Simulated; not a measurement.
# SrSb2O6, r2SCAN: a self-consistent calculation at fixed positions

Program: an electronic-structure code (development build), plane waves with its own PAW datasets. The cell is strained, with displaced atoms. It was generated, and needn't be a real material.

## Input

Lengths are in Å, energies in eV and positions fractional. Keys for the starting density, mixing and convergence are left out.

```yaml
crystal:
  lattice:
    - [2.86822, 4.402441, 0.072216]
    - [-2.595865, 4.245196, 0.072199]
    - [1.7e-05, 0.084857, 5.546507]
  atoms:
    - { symbol: Sr, position: [0.997475, 0.985945, 0.021291] }
    - { symbol: Sb, position: [0.308192, 0.358491, 0.472813] }
    - { symbol: Sb, position: [0.654503, 0.679649, 0.480346] }
    - { symbol: O, position: [0.364573, 0.633605, 0.31938] }
    - { symbol: O, position: [0.0259, 0.372842, 0.3049] }
    - { symbol: O, position: [0.655849, 0.957521, 0.277462] }
    - { symbol: O, position: [0.989118, 0.621836, 0.702904] }
    - { symbol: O, position: [0.570663, 0.378691, 0.691519] }
    - { symbol: O, position: [0.402237, 0.983772, 0.689258] }
kpoints:
  mp_grid: { grid: [4, 4, 3], shift: [0.5, 0.0, 0.0] }
magnetization:
  spin_polarized: false
scf:
  occupations: { method: fermi_dirac }
  lower_state_search: "off"
hamiltonian:
  pseudopotentials: { kind: paw }
  xc: r2scan
basis:
  ecutwfc: 500
```

## Result

- Free energy: -19964.1828 eV per cell, -2218.2425 eV per atom (its zero depends on the PAW datasets)
- Energy extrapolated to zero smearing: -19964.1828 eV per cell
- Valence electrons: 76
- k-points at the start of the run: 24
- Spin: not polarised

Electrons near each atom are the smooth valence density's integral over a sphere (radii in Å: Sr 1.40, Sb 1.40, O 0.95). The spheres may overlap, only waves up to 11 Å⁻¹ are summed, and the values aren't ionic charges.

| Atom | Electrons |
|---|---|
| Sr 1 | 8.00 |
| Sb 2 | 14.83 |
| Sb 3 | 14.38 |
| O 4 | 6.07 |
| O 5 | 5.93 |
| O 6 | 5.90 |
| O 7 | 5.73 |
| O 8 | 5.80 |
| O 9 | 5.80 |

Long-wave Fourier components of the smooth valence density, as its integral over the cell times exp(-iG·r), in electrons:

| h k l | d, Å | Re | Im |
|---|---|---|---|
| 0 0 1 | 5.544 | -27.7 | -4.44 |
| 1 0 0 | 4.743 | -8.84 | -2.00 |
| 0 1 0 | 4.492 | -9.66 | 4.19 |
| 1 1 0 | 4.316 | -10.6 | 2.71 |
| 1 0 1 | 3.634 | 16.2 | 0.80 |
| 1 0 -1 | 3.575 | 16.6 | 4.06 |
| 0 1 1 | 3.521 | 18.4 | -1.19 |
| 1 1 1 | 3.460 | 15.0 | 1.68 |
| 0 1 -1 | 3.460 | 17.0 | -1.44 |
| 1 1 -1 | 3.354 | 15.6 | -0.24 |
| 0 0 2 | 2.772 | -0.26 | 2.84 |
| 1 -1 0 | 2.728 | 10.4 | 6.16 |
| 2 1 0 | 2.611 | 5.91 | -0.04 |
| 1 2 0 | 2.484 | 8.46 | -2.80 |

This state isn't known to be the ground state.
